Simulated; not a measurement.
# SbHo, a composed functional: a self-consistent calculation at fixed positions

Program: an electronic-structure code (development build), plane waves with its own PAW datasets. The cell is a known structure type with other elements put in, then strained and with its atoms displaced. It was generated, and needn't be a real material.

## Input

Lengths are in Å, energies in eV and positions fractional. Keys for the starting density, mixing and convergence are left out.

```yaml
crystal:
  lattice:
    - [-0.016097, 3.085493, 3.098896]
    - [3.039474, 0.02049, 3.062309]
    - [3.045268, 3.0547, 0.014696]
  atoms:
    - { symbol: Sb, position: [0.507093, 0.485112, 0.534855] }
    - { symbol: Ho, position: [0.014107, 0.035615, 0.98184] }
kpoints:
  mp_grid: { grid: [5, 5, 5], shift: [0.0, 0.5, 0.5] }
magnetization:
  spin_polarized: false
scf:
  occupations: { method: fermi_dirac }
  lower_state_search: "off"
hamiltonian:
  pseudopotentials: { kind: paw }
  xc: { exchange: rpw86, correlation: pbe }
basis:
  ecutwfc: 420
```

## Result

- Free energy: -17919.9494 eV per cell, -8959.9747 eV per atom (its zero depends on the PAW datasets)
- Energy extrapolated to zero smearing: -17919.6107 eV per cell
- Valence electrons: 36
- k-points at the start of the run: 63
- Spin: not polarised

Electrons near each atom are the smooth valence density's integral over a sphere (radii in Å: Sb 1.40, Ho 1.40). The spheres may overlap, only waves up to 11 Å⁻¹ are summed, and the values aren't ionic charges.

| Atom | Electrons |
|---|---|
| Sb 1 | 13.33 |
| Ho 2 | 18.96 |

Long-wave Fourier components of the smooth valence density, as its integral over the cell times exp(-iG·r), in electrons:

| h k l | d, Å | Re | Im |
|---|---|---|---|
| 1 0 0 | 3.567 | 4.80 | -0.88 |
| 1 1 1 | 3.542 | 4.69 | -1.24 |
| 0 0 1 | 3.519 | 4.97 | 3.92 |
| 0 1 0 | 3.510 | 4.50 | -4.27 |
| 1 1 0 | 3.073 | 22.2 | -3.77 |
| 1 0 1 | 3.059 | 22.5 | -2.02 |
| 0 1 1 | 3.050 | 22.6 | -2.63 |
| 2 1 1 | 2.187 | 16.3 | -4.32 |
| 1 0 -1 | 2.173 | 16.4 | -0.97 |
| 1 -1 0 | 2.164 | 16.5 | 0.51 |
| 1 2 1 | 2.157 | 15.7 | -4.69 |
| 1 1 2 | 2.157 | 16.1 | -3.27 |
| 0 1 -1 | 2.150 | 15.7 | -1.44 |
| 2 1 0 | 1.864 | 2.65 | -3.37 |

This state isn't known to be the ground state.
